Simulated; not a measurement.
# Al2, r2SCAN: a self-consistent calculation at fixed positions

Program: an electronic-structure code (development build), plane waves with its own PAW datasets. The cell is a known structure type with other elements put in, at an estimated volume. It was generated, and needn't be a real material.

## Input

Lengths are in Å, energies in eV and positions fractional. Keys for the starting density, mixing and convergence are left out.

```yaml
crystal:
  lattice:
    - [0.0, 0.0, 2.566956]
    - [2.352685, -2.352685, 1.283478]
    - [2.352685, 2.352685, -1.283478]
  atoms:
    - { symbol: Al, position: [0.0, 0.0, 0.0] }
    - { symbol: Al, position: [0.75, 0.5, 0.5] }
kpoints:
  mp_grid: { grid: [8, 5, 5], shift: [0.5, 0.0, 0.0] }
magnetization:
  spin_polarized: false
scf:
  occupations: { method: fermi_dirac }
  lower_state_search: "off"
hamiltonian:
  pseudopotentials: { kind: paw }
  xc: r2scan
basis:
  ecutwfc: 500
```

## Result

- Free energy: -1079.3368 eV per cell, -539.6684 eV per atom (its zero depends on the PAW datasets)
- Energy extrapolated to zero smearing: -1079.3239 eV per cell
- Valence electrons: 6
- k-points at the start of the run: 60
- Spin: not polarised

Electrons near each atom are the smooth valence density's integral over a sphere (radii in Å: Al 1.40). The spheres may overlap, only waves up to 11 Å⁻¹ are summed, and the values aren't ionic charges.

| Atom | Electrons |
|---|---|
| Al 1 | 2.54 |
| Al 2 | 2.54 |

Long-wave Fourier components of the smooth valence density, as its integral over the cell times exp(-iG·r), in electrons:

| h k l | d, Å | Re | Im |
|---|---|---|---|
| 0 1 1 | 2.353 | 0.03 | 0.00 |
| 0 1 -1 | 2.353 | 0.03 | 0.00 |
| 1 0 0 | 2.253 | -0.04 | -0.04 |
| 1 0 -1 | 2.253 | -0.04 | 0.04 |
| 1 1 0 | 2.253 | -0.04 | 0.04 |
| 1 1 -1 | 2.253 | -0.05 | -0.05 |
| 0 0 2 | 1.664 | -0.34 | 0.00 |
| 0 2 0 | 1.664 | -0.34 | 0.00 |
| 1 0 1 | 1.627 | -0.16 | 0.16 |
| 1 0 -2 | 1.627 | -0.16 | -0.16 |
| 1 1 1 | 1.627 | -0.16 | -0.16 |
| 1 1 -2 | 1.627 | -0.17 | 0.17 |
| 1 2 0 | 1.627 | -0.16 | -0.16 |
| 1 2 -1 | 1.627 | -0.17 | 0.17 |

This state isn't known to be the ground state.
